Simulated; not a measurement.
# YAs, BLYP with spin-orbit coupling: a self-consistent calculation at fixed positions

Program: an electronic-structure code (development build), plane waves with its own PAW datasets. The cell is a known structure type with other elements put in, at an estimated volume. It was generated, and needn't be a real material.

## Input

Lengths are in Å, energies in eV and positions fractional. Keys for the starting density, mixing and convergence are left out.

```yaml
crystal:
  lattice:
    - [0.0, 2.949035, 2.949035]
    - [2.949035, 0.0, 2.949035]
    - [2.949035, 2.949035, 0.0]
  atoms:
    - { symbol: "Y", position: [0.0, 0.0, 0.0] }
    - { symbol: As, position: [0.5, 0.5, 0.5] }
kpoints:
  mp_grid: { grid: [5, 5, 5], shift: [0.0, 0.0, 0.0] }
magnetization:
  noncollinear: true
  spin_orbit: true
scf:
  occupations: { method: fermi_dirac }
hamiltonian:
  pseudopotentials: { kind: paw_fr }
  xc: blyp
basis:
  ecutwfc: 420
```

## Result

- Free energy: -8732.0281 eV per cell, -4366.0141 eV per atom (its zero depends on the PAW datasets)
- Energy extrapolated to zero smearing: -8732.0232 eV per cell
- Valence electrons: 26
- k-points at the start of the run: 10
- Spin: spinor wavefunctions, with every site's spin moment under 0.01 μB

Electrons near each atom are the smooth valence density's integral over a sphere (radii in Å: Y 1.40, As 1.40). The spheres may overlap, only waves up to 11 Å⁻¹ are summed, and the values aren't ionic charges.

| Atom | Electrons |
|---|---|
| Y 1 | 8.83 |
| As 2 | 14.26 |

Long-wave Fourier components of the smooth valence density, as its integral over the cell times exp(-iG·r), in electrons:

| h k l | d, Å | Re | Im |
|---|---|---|---|
| 0 0 1 | 3.405 | -5.03 | 0.00 |
| 0 1 0 | 3.405 | -5.03 | 0.00 |
| 1 0 0 | 3.405 | -5.03 | 0.00 |
| 1 1 1 | 3.405 | -5.03 | 0.00 |
| 0 1 1 | 2.949 | 15.2 | 0.00 |
| 1 0 1 | 2.949 | 15.2 | 0.00 |
| 1 1 0 | 2.949 | 15.2 | 0.00 |
| 1 2 1 | 2.085 | 10.5 | 0.00 |
| 2 1 1 | 2.085 | 10.5 | 0.00 |
| 0 1 -1 | 2.085 | 10.5 | 0.00 |
| 1 0 -1 | 2.085 | 10.5 | 0.00 |
| 1 1 2 | 2.085 | 10.5 | 0.00 |
| 1 -1 0 | 2.085 | 10.5 | 0.00 |
| 0 1 2 | 1.778 | -4.02 | 0.00 |

This state isn't known to be the ground state.
